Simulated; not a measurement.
# Ir6Pr2B4, PBE: a self-consistent calculation at fixed positions

Program: an electronic-structure code (development build), plane waves with its own PAW datasets. The cell is a slab in vacuum. It was generated, and needn't be a real material.

## Input

Lengths are in Å, energies in eV and positions fractional. Keys for the starting density, mixing and convergence are left out.

```yaml
crystal:
  lattice:
    - [3.124089, 0.0, 0.0]
    - [0.223716, -5.543339, 0.0]
    - [0.0, 0.0, 25.11944849]
  atoms:
    - { symbol: Ir, position: [0.52014, 0.814061, 0.43655179] }
    - { symbol: Ir, position: [0.503619, 0.297504, 0.6299267] }
    - { symbol: Ir, position: [0.480235, 0.335142, 0.43743144] }
    - { symbol: Ir, position: [0.479261, 0.801747, 0.629687] }
    - { symbol: Ir, position: [0.535688, 0.57089, 0.34080761] }
    - { symbol: Ir, position: [0.468201, 0.051079, 0.53378375] }
    - { symbol: Pr, position: [0.012676, 0.068664, 0.33838323] }
    - { symbol: Pr, position: [0.984239, 0.554992, 0.53384442] }
    - { symbol: B, position: [0.984236, 0.595282, 0.40386297] }
    - { symbol: B, position: [0.976814, 0.073984, 0.60059591] }
    - { symbol: B, position: [0.993913, 0.050888, 0.46739478] }
    - { symbol: B, position: [0.975061, 0.559364, 0.66161678] }
kpoints:
  mp_grid: { grid: [6, 3, 1], shift: [0.0, 0.0, 0.0] }
magnetization:
  spin_polarized: false
scf:
  occupations: { method: fermi_dirac }
  lower_state_search: "off"
hamiltonian:
  pseudopotentials: { kind: paw }
  xc: pbe
efield:
  axis: 3
  dipole_correction: true
basis:
  ecutwfc: 420
```

## Result

- Free energy: -86105.8518 eV per cell, -7175.4876 eV per atom (its zero depends on the PAW datasets)
- Energy extrapolated to zero smearing: -86105.3812 eV per cell
- Valence electrons: 140
- k-points at the start of the run: 10
- Spin: not polarised

Electrons near each atom are the smooth valence density's integral over a sphere (radii in Å: Ir 1.40, Pr 1.40, B 1.15). The spheres may overlap, only waves up to 11 Å⁻¹ are summed, and the values aren't ionic charges.

| Atom | Electrons |
|---|---|
| Ir 1 | 16.40 |
| Ir 2 | 16.17 |
| Ir 3 | 16.11 |
| Ir 4 | 16.07 |
| Ir 5 | 15.92 |
| Ir 6 | 16.14 |
| Pr 7 | 10.48 |
| Pr 8 | 10.51 |
| B 9 | 3.24 |
| B 10 | 3.15 |
| B 11 | 3.00 |
| B 12 | 2.68 |

Long-wave Fourier components of the smooth valence density, as the integral over the cell of the density times exp(-iG·r), in electrons:

| h k l | d, Å | Re | Im |
|---|---|---|---|
| 0 0 1 | 25.119 | -108 | -5.28 |
| 0 0 2 | 12.560 | 38.2 | 3.25 |
| 0 0 3 | 8.373 | 19.5 | 2.38 |
| 0 0 4 | 6.280 | -33.0 | -1.23 |
| 0 1 0 | 5.543 | -0.96 | 2.09 |
| 0 1 1 | 5.413 | 1.31 | 4.74 |
| 0 1 -1 | 5.413 | -4.83 | -6.09 |
| 0 1 2 | 5.071 | 2.80 | -10.4 |
| 0 1 -2 | 5.071 | 11.6 | 5.83 |
| 0 0 5 | 5.024 | 11.5 | -9.69 |
| 0 1 3 | 4.622 | -6.51 | 11.3 |
| 0 1 -3 | 4.622 | -13.6 | -3.02 |
| 0 0 6 | 4.187 | 11.8 | 20.0 |
| 0 1 4 | 4.156 | 6.10 | -7.40 |

This state isn't known to be the ground state. Spin polarisation was switched off, and a magnetic state may lie much lower.
